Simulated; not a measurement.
# KRbCo6Se4, PBE +U: a self-consistent calculation at fixed positions

Program: an electronic-structure code (development build), plane waves with its own PAW datasets. The cell is a crystal's, with a point defect. It was generated, and needn't be a real material.

## Input

Lengths are in Å, energies in eV and positions fractional. Keys for the starting density, mixing and convergence are left out.

```yaml
crystal:
  lattice:
    - [0.015375, 4.181902, -0.039435]
    - [7.747064, -2.061971, -0.015771]
    - [3.275534, 0.086679, -7.869952]
  atoms:
    - { symbol: K, position: [0.123362, 0.275146, 0.92867] }
    - { symbol: Rb, position: [0.87959, 0.72759, 0.038807] }
    - { symbol: Co, position: [0.586531, 0.178411, 0.372024] }
    - { symbol: Co, position: [0.398122, 0.834795, 0.624425] }
    - { symbol: Se, position: [0.485224, 0.029171, 0.767877] }
    - { symbol: Se, position: [0.488928, 0.960179, 0.222034] }
    - { symbol: Co, position: [0.061333, 0.118615, 0.59981] }
    - { symbol: Co, position: [0.948954, 0.88441, 0.40486] }
    - { symbol: Se, position: [0.238953, 0.40309, 0.342641] }
    - { symbol: Se, position: [0.803761, 0.612878, 0.68278] }
    - { symbol: Co, position: [0.66651, 0.367821, 0.576276] }
    - { symbol: Co, position: [0.282856, 0.603362, 0.42628] }
kpoints:
  mp_grid: { grid: [5, 3, 3], shift: [0.5, 0.5, 0.0] }
magnetization:
  spin_polarized: false
scf:
  occupations: { method: fermi_dirac }
  lower_state_search: "off"
hamiltonian:
  pseudopotentials: { kind: paw }
  xc: pbe
  hubbard:
    projectors: all-electron-ortho-atomic
    sites: [{ species: Co, l: d, u_eff: 6.96 }]
basis:
  ecutwfc: 420
```

## Result

- Free energy: -57413.9797 eV per cell, -4784.4983 eV per atom (its zero depends on the PAW datasets)
- Energy extrapolated to zero smearing: -57413.9787 eV per cell
- Valence electrons: 184
- k-points at the start of the run: 23
- Spin: not polarised

Electrons near each atom are the smooth valence density's integral over a sphere (radii in Å: K 1.40, Rb 1.40, Co 1.39, Se 1.40). The spheres may overlap, only waves up to 11 Å⁻¹ are summed, and the values aren't ionic charges.

| Atom | Electrons |
|---|---|
| K 1 | 7.79 |
| Rb 2 | 7.48 |
| Co 3 | 16.34 |
| Co 4 | 16.48 |
| Se 5 | 15.28 |
| Se 6 | 15.14 |
| Co 7 | 16.50 |
| Co 8 | 16.40 |
| Se 9 | 15.62 |
| Se 10 | 15.15 |
| Co 11 | 16.48 |
| Co 12 | 16.87 |

Eigenvalues of the Hubbard occupation matrices (for one spin):

- Co 3 3d: 0.06 0.94 0.97 0.98 0.98
- Co 4 3d: 0.09 0.94 0.97 0.97 0.98
- Co 7 3d: 0.11 0.94 0.96 0.98 0.98
- Co 8 3d: 0.08 0.95 0.97 0.98 0.98
- Co 11 3d: 0.11 0.96 0.96 0.98 0.98
- Co 12 3d: 0.11 0.92 0.96 0.98 0.98

Long-wave Fourier components of the smooth valence density, as its integral over the cell times exp(-iG·r), in electrons:

| h k l | d, Å | Re | Im |
|---|---|---|---|
| 0 0 1 | 7.854 | -73.3 | 3.27 |
| 0 1 0 | 7.146 | 18.6 | -1.06 |
| 0 1 1 | 6.749 | 1.92 | 4.88 |
| 0 1 -1 | 4.488 | 6.25 | 1.37 |
| 0 1 2 | 4.198 | -6.42 | -8.69 |
| 1 -1 0 | 4.013 | -15.8 | -5.24 |
| 1 0 0 | 4.013 | -18.7 | -6.84 |
| 0 0 2 | 3.927 | -3.36 | 2.26 |
| 0 2 1 | 3.867 | 13.3 | -5.63 |
| 1 0 1 | 3.773 | -7.62 | 7.23 |
| 1 -1 -1 | 3.713 | -15.9 | 1.44 |
| 0 2 0 | 3.573 | 7.56 | 2.84 |
| 1 -1 1 | 3.449 | 19.7 | 1.83 |
| 1 0 -1 | 3.402 | 17.2 | 1.58 |

A later search on this cell and these settings reached a state 3.3 meV per atom lower, so the state above isn't the ground state.
